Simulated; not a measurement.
# Si15, r2SCAN: a self-consistent calculation at fixed positions

Program: an electronic-structure code (development build), plane waves with its own PAW datasets. The cell is a known structure type with other elements put in, at an estimated volume. It was generated, and needn't be a real material.

## Input

Lengths are in Å, energies in eV and positions fractional. Keys for the starting density, mixing and convergence are left out.

```yaml
crystal:
  lattice:
    - [3.765463, 2.173993, 5.418929]
    - [-3.765463, 2.173993, 5.418929]
    - [0.0, -4.347986, 5.418929]
  atoms:
    - { symbol: Si, position: [0.5, 0.5, 0.5] }
    - { symbol: Si, position: [0.8039, 0.3161, 0.8039] }
    - { symbol: Si, position: [0.8039, 0.8039, 0.3161] }
    - { symbol: Si, position: [0.3161, 0.8039, 0.8039] }
    - { symbol: Si, position: [0.1961, 0.6839, 0.1961] }
    - { symbol: Si, position: [0.6839, 0.1961, 0.1961] }
    - { symbol: Si, position: [0.1961, 0.1961, 0.6839] }
    - { symbol: Si, position: [0.006, 0.3295, 0.006] }
    - { symbol: Si, position: [0.006, 0.006, 0.3295] }
    - { symbol: Si, position: [0.3295, 0.006, 0.006] }
    - { symbol: Si, position: [0.994, 0.6705, 0.994] }
    - { symbol: Si, position: [0.6705, 0.994, 0.994] }
    - { symbol: Si, position: [0.994, 0.994, 0.6705] }
    - { symbol: Si, position: [0.6192, 0.6192, 0.6192] }
    - { symbol: Si, position: [0.3808, 0.3808, 0.3808] }
kpoints:
  mp_grid: { grid: [3, 3, 3], shift: [0.5, 0.5, 0.5] }
magnetization:
  spin_polarized: false
scf:
  occupations: { method: fermi_dirac }
  lower_state_search: "off"
hamiltonian:
  pseudopotentials: { kind: paw }
  xc: r2scan
basis:
  ecutwfc: 500
```

## Result

- Free energy: -9569.3744 eV per cell, -637.9583 eV per atom (its zero depends on the PAW datasets)
- Energy extrapolated to zero smearing: -9569.2271 eV per cell
- Valence electrons: 60
- k-points at the start of the run: 6
- Spin: not polarised

Electrons near each atom are the smooth valence density's integral over a sphere (radii in Å: Si 1.40). The spheres may overlap, only waves up to 11 Å⁻¹ are summed, and the values aren't ionic charges.

| Atom | Electrons |
|---|---|
| Si 1 | 3.96 |
| Si 2 | 3.92 |
| Si 3 | 3.92 |
| Si 4 | 3.92 |
| Si 5 | 3.92 |
| Si 6 | 3.92 |
| Si 7 | 3.92 |
| Si 8 | 3.73 |
| Si 9 | 3.73 |
| Si 10 | 3.73 |
| Si 11 | 3.73 |
| Si 12 | 3.73 |
| Si 13 | 3.73 |
| Si 14 | 4.37 |
| Si 15 | 4.37 |

Long-wave Fourier components of the smooth valence density, as its integral over the cell times exp(-iG·r), in electrons:

| h k l | d, Å | Re | Im |
|---|---|---|---|
| 0 0 1 | 6.053 | 3.08 | 0.00 |
| 1 0 0 | 6.053 | 3.08 | 0.00 |
| 0 1 0 | 6.053 | 3.08 | 0.00 |
| 1 1 1 | 5.419 | 6.21 | 0.00 |
| 1 1 0 | 5.087 | 6.33 | 0.00 |
| 0 1 1 | 5.087 | 6.33 | 0.00 |
| 1 0 1 | 5.087 | 6.33 | 0.00 |
| 1 0 -1 | 3.765 | 2.28 | 0.00 |
| 0 1 -1 | 3.765 | 2.28 | 0.00 |
| 1 -1 0 | 3.765 | 2.28 | 0.00 |
| 1 1 2 | 3.449 | -6.96 | 0.00 |
| 2 1 1 | 3.449 | -6.96 | 0.00 |
| 1 2 1 | 3.449 | -6.96 | 0.00 |
| 1 1 -1 | 3.197 | -9.37 | 0.00 |

This state isn't known to be the ground state.
